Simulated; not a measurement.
# Pd3La, PBE: a self-consistent calculation at fixed positions

Program: an electronic-structure code (development build), plane waves with its own PAW datasets. The cell matches entry 1538082 of the Crystallography Open Database, at 1.042 times its volume per atom.

## Input

Lengths are in Å, energies in eV and positions fractional. Keys for the starting density, mixing and convergence are left out.

```yaml
crystal:
  lattice:
    - [4.29224236, 0.0, 0.0]
    - [0.0, 4.29224236, 0.0]
    - [0.0, 0.0, 4.29224236]
  atoms:
    - { symbol: Pd, position: [0.0, 0.5, 0.5] }
    - { symbol: Pd, position: [0.5, 0.0, 0.5] }
    - { symbol: Pd, position: [0.5, 0.5, 0.0] }
    - { symbol: La, position: [0.0, 0.0, 0.0] }
kpoints:
  mp_grid: { grid: [4, 4, 4], shift: [0.0, 0.0, 0.0] }
magnetization:
  spin_polarized: true
  magnetic_field: -5.49
scf:
  occupations: { method: fermi_dirac }
hamiltonian:
  pseudopotentials: { kind: paw }
  xc: pbe
basis:
  ecutwfc: 420
```

## Result

- Free energy: -27171.7919 eV per cell, -6792.9480 eV per atom (its zero depends on the PAW datasets)
- Energy extrapolated to zero smearing: -27171.7752 eV per cell
- Valence electrons: 65
- k-points at the start of the run: 10
- Spin: collinear, with every site's spin moment under 0.01 μB

Electrons near each atom are the smooth valence density's integral over a sphere (radii in Å: Pd 1.40, La 1.40). The spheres may overlap, only waves up to 11 Å⁻¹ are summed, and the values aren't ionic charges.

| Atom | Electrons |
|---|---|
| Pd 1 | 17.20 |
| Pd 2 | 17.20 |
| Pd 3 | 17.20 |
| La 4 | 8.31 |

Long-wave Fourier components of the smooth valence density, as its integral over the cell times exp(-iG·r), in electrons:

| h k l | d, Å | Re | Im |
|---|---|---|---|
| 0 0 1 | 4.292 | -8.03 | 0.00 |
| 0 1 0 | 4.292 | -8.03 | 0.00 |
| 1 0 0 | 4.292 | -8.03 | 0.00 |
| 0 1 1 | 3.035 | -7.68 | 0.00 |
| 0 1 -1 | 3.035 | -7.68 | 0.00 |
| 1 0 1 | 3.035 | -7.68 | 0.00 |
| 1 0 -1 | 3.035 | -7.68 | 0.00 |
| 1 1 0 | 3.035 | -7.68 | 0.00 |
| 1 -1 0 | 3.035 | -7.68 | 0.00 |
| 1 1 1 | 2.478 | 31.9 | 0.00 |
| 1 1 -1 | 2.478 | 31.9 | 0.00 |
| 1 -1 1 | 2.478 | 31.9 | 0.00 |
| 1 -1 -1 | 2.478 | 31.9 | 0.00 |
| 0 0 2 | 2.146 | 26.4 | 0.00 |

This state isn't known to be the ground state.
